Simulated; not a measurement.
# Cu4O12V4, PBE +U: a self-consistent calculation at fixed positions

Program: an electronic-structure code (development build), plane waves with its own PAW datasets. The cell matches entry 1530636 of the Crystallography Open Database, at 0.963 times its volume per atom.

## Input

Lengths are in Å, energies in eV and positions fractional. Keys for the starting density, mixing and convergence are left out.

```yaml
crystal:
  lattice:
    - [2.45228881, 1.4158289, 4.63676161]
    - [-2.45228881, 1.4158289, 4.63676161]
    - [0.0, -5.66331558, 9.27352322]
  atoms:
    - { symbol: Cu, position: [0.14183, 0.14183, 0.070915] }
    - { symbol: Cu, position: [0.14183, 0.14183, 0.570915] }
    - { symbol: Cu, position: [0.85817, 0.85817, 0.429085] }
    - { symbol: Cu, position: [0.85817, 0.85817, 0.929085] }
    - { symbol: O, position: [0.44695, 0.71405, 0.03425] }
    - { symbol: O, position: [0.44695, 0.71405, 0.53425] }
    - { symbol: O, position: [0.0685, 0.44695, 0.357025] }
    - { symbol: O, position: [0.0685, 0.44695, 0.857025] }
    - { symbol: O, position: [0.71405, 0.0685, 0.223475] }
    - { symbol: O, position: [0.71405, 0.0685, 0.723475] }
    - { symbol: O, position: [0.55305, 0.28595, 0.46575] }
    - { symbol: O, position: [0.55305, 0.28595, 0.96575] }
    - { symbol: O, position: [0.9315, 0.55305, 0.142975] }
    - { symbol: O, position: [0.9315, 0.55305, 0.642975] }
    - { symbol: O, position: [0.28595, 0.9315, 0.276525] }
    - { symbol: O, position: [0.28595, 0.9315, 0.776525] }
    - { symbol: V, position: [0.35471, 0.35471, 0.177355] }
    - { symbol: V, position: [0.35471, 0.35471, 0.677355] }
    - { symbol: V, position: [0.64529, 0.64529, 0.322645] }
    - { symbol: V, position: [0.64529, 0.64529, 0.822645] }
kpoints:
  mp_grid: { grid: [5, 5, 3], shift: [0.0, 0.0, 0.5] }
magnetization:
  spin_polarized: true
scf:
  occupations: { method: gaussian, width: 0.0145 }
hamiltonian:
  pseudopotentials: { kind: paw }
  xc: pbe
  hubbard:
    projectors: all-electron-ortho-atomic
    sites:
      - { species: Cu, l: d, u_eff: 2.5 }
      - { species: V, l: d, u_eff: 6.06 }
basis:
  ecutwfc: 420
```

## Result

- Free energy: -44936.1783 eV per cell, -2246.8089 eV per atom (its zero depends on the PAW datasets)
- Energy extrapolated to zero smearing: -44936.1781 eV per cell
- Valence electrons: 200
- k-points at the start of the run: 38 (the crystal's symmetry wasn't imposed)
- Spin: collinear
- Total spin moment of the cell: about 0.0 μB

Electrons near each atom are the smooth valence density's integral over a sphere (radii in Å: Cu 1.40, O 0.95, V 1.40). The spheres may overlap, only waves up to 11 Å⁻¹ are summed, and the values aren't ionic charges. The spin moments are the program's own, from other spheres that don't overlap.

| Atom | Electrons | Spin moment, μB |
|---|---|---|
| Cu 1 | 18.74 | 0.53 |
| Cu 2 | 18.74 | 0.49 |
| Cu 3 | 18.74 | 0.49 |
| Cu 4 | 18.74 | 0.53 |
| O 5 | 5.79 | 0.14 |
| O 6 | 5.79 | 0.15 |
| O 7 | 5.80 | 0.11 |
| O 8 | 5.79 | 0.14 |
| O 9 | 5.78 | 0.17 |
| O 10 | 5.80 | 0.10 |
| O 11 | 5.79 | 0.15 |
| O 12 | 5.79 | 0.14 |
| O 13 | 5.79 | 0.14 |
| O 14 | 5.80 | 0.10 |
| O 15 | 5.80 | 0.10 |
| O 16 | 5.78 | 0.16 |
| V 17 | 14.00 | -0.70 |
| V 18 | 14.01 | -0.69 |
| V 19 | 14.01 | -0.69 |
| V 20 | 14.00 | -0.70 |

Long-wave Fourier components of the smooth valence density, as its integral over the cell times exp(-iG·r), in electrons:

| h k l | d, Å | Re | Im |
|---|---|---|---|
| 1 1 2 | 4.637 | -13.4 | 0.00 |
| 1 0 1 | 4.336 | 0.05 | 0.00 |
| 0 1 1 | 4.336 | -0.05 | 0.00 |
| 0 1 0 | 4.062 | 11.4 | 0.00 |
| 1 0 0 | 4.062 | 11.5 | 0.00 |
| 0 0 2 | 4.062 | 11.4 | 0.00 |
| 1 0 2 | 3.625 | -27.4 | 0.00 |
| 0 1 2 | 3.625 | -27.4 | 0.00 |
| 1 1 0 | 3.625 | -27.4 | 0.00 |
| 1 1 3 | 3.600 | 0.04 | 0.00 |
| 0 1 -1 | 3.190 | -0.05 | 0.00 |
| 1 0 -1 | 3.190 | 0.04 | 0.00 |
| 0 1 3 | 2.781 | 0.09 | 0.00 |
| 1 0 3 | 2.781 | -0.06 | 0.00 |

This state isn't known to be the ground state.
